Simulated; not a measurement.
# NNi, a composed functional: a self-consistent calculation at fixed positions

Program: an electronic-structure code (development build), plane waves with its own PAW datasets. The cell is a known structure type with other elements put in, at an estimated volume. It was generated, and needn't be a real material.

## Input

Lengths are in Å, energies in eV and positions fractional. Keys for the starting density, mixing and convergence are left out.

```yaml
crystal:
  lattice:
    - [2.950392, 0.0, 0.0]
    - [0.0, 2.950392, 0.0]
    - [0.0, 0.0, 2.950392]
  atoms:
    - { symbol: "N", position: [0.0, 0.0, 0.0] }
    - { symbol: Ni, position: [0.5, 0.5, 0.5] }
kpoints:
  mp_grid: { grid: [6, 6, 6], shift: [0.0, 0.0, 0.0] }
magnetization:
  spin_polarized: false
scf:
  occupations: { method: tetrahedron }
  lower_state_search: "off"
hamiltonian:
  pseudopotentials: { kind: paw }
  xc:
    exchange: { pbe: { weight: 1.0, kappa: 1.023, mu: 0.2567 } }
    correlation: lyp
basis:
  ecutwfc: 420
```

## Result

- Free energy: -6241.4545 eV per cell, -3120.7273 eV per atom (its zero depends on the PAW datasets)
- Valence electrons: 23
- k-points at the start of the run: 20
- Spin: not polarised

Electrons near each atom are the smooth valence density's integral over a sphere (radii in Å: N 1.02, Ni 1.38). The spheres may overlap, only waves up to 11 Å⁻¹ are summed, and the values aren't ionic charges.

| Atom | Electrons |
|---|---|
| N 1 | 4.27 |
| Ni 2 | 16.95 |

Long-wave Fourier components of the smooth valence density, as its integral over the cell times exp(-iG·r), in electrons:

| h k l | d, Å | Re | Im |
|---|---|---|---|
| 0 0 1 | 2.950 | -10.2 | 0.00 |
| 0 1 0 | 2.950 | -10.2 | 0.00 |
| 1 0 0 | 2.950 | -10.2 | 0.00 |
| 0 1 1 | 2.086 | 13.0 | 0.00 |
| 0 1 -1 | 2.086 | 13.0 | 0.00 |
| 1 0 1 | 2.086 | 13.0 | 0.00 |
| 1 0 -1 | 2.086 | 13.0 | 0.00 |
| 1 1 0 | 2.086 | 13.0 | 0.00 |
| 1 -1 0 | 2.086 | 13.0 | 0.00 |
| 1 1 1 | 1.703 | -7.74 | 0.00 |
| 1 1 -1 | 1.703 | -7.74 | 0.00 |
| 1 -1 1 | 1.703 | -7.74 | 0.00 |
| 1 -1 -1 | 1.703 | -7.74 | 0.00 |
| 0 0 2 | 1.475 | 8.69 | 0.00 |

This state isn't known to be the ground state.
